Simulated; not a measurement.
# TaH2, r2SCAN: a self-consistent calculation at fixed positions

Program: an electronic-structure code (development build), plane waves with its own PAW datasets. The system is an isolated atom, molecule or cluster in a periodic box.

## Input

Lengths are in Å, energies in eV and positions fractional. Keys for the starting density, mixing and convergence are left out.

```yaml
crystal:
  lattice:
    - [15.926998, 0.0, 0.0]
    - [0.0, 15.926998, 0.0]
    - [0.0, 0.0, 15.926998]
  atoms:
    - { symbol: Ta, position: [0.5, 0.5, 0.5] }
    - { symbol: H, position: [0.5, 0.5, 0.623636591] }
    - { symbol: H, position: [0.5, 0.5, 0.376363409] }
kpoints:
  mp_grid: { grid: [1, 1, 1], shift: [0.0, 0.0, 0.0] }
magnetization:
  spin_polarized: false
scf:
  occupations: { method: fermi_dirac, width: 0.0445 }
  lower_state_search: "off"
hamiltonian:
  pseudopotentials: { kind: paw }
  xc: r2scan
total_charge: 1
basis:
  ecutwfc: 500
```

## Result

- Free energy: -9959.6708 eV per cell, -3319.8903 eV per atom (its zero depends on the PAW datasets)
- Energy extrapolated to zero smearing: -9959.6384 eV per cell
- Valence electrons: 14
- k-points at the start of the run: 1
- Spin: not polarised

Electrons near each atom are the smooth valence density's integral over a sphere (radii in Å: Ta 1.40, H 0.66). The spheres may overlap, only waves up to 11 Å⁻¹ are summed, and the values aren't ionic charges.

| Atom | Electrons |
|---|---|
| Ta 1 | 10.45 |
| H 2 | 0.63 |
| H 3 | 0.63 |

Long-wave Fourier components of the smooth valence density, as its integral over the cell times exp(-iG·r), in electrons:

| h k l | d, Å | Re | Im |
|---|---|---|---|
| 0 0 1 | 15.927 | -13.0 | 0.00 |
| 0 1 0 | 15.927 | -13.7 | 0.00 |
| 1 0 0 | 15.927 | -13.7 | 0.00 |
| 0 1 1 | 11.262 | 12.7 | 0.00 |
| 0 1 -1 | 11.262 | 12.7 | 0.00 |
| 1 0 1 | 11.262 | 12.7 | 0.00 |
| 1 0 -1 | 11.262 | 12.7 | 0.00 |
| 1 1 0 | 11.262 | 13.4 | 0.00 |
| 1 -1 0 | 11.262 | 13.4 | 0.00 |
| 1 1 1 | 9.195 | -12.5 | 0.00 |
| 1 1 -1 | 9.195 | -12.5 | 0.00 |
| 1 -1 1 | 9.195 | -12.5 | 0.00 |
| 1 -1 -1 | 9.195 | -12.5 | 0.00 |
| 0 0 2 | 7.963 | 10.5 | 0.00 |

This state isn't known to be the ground state.
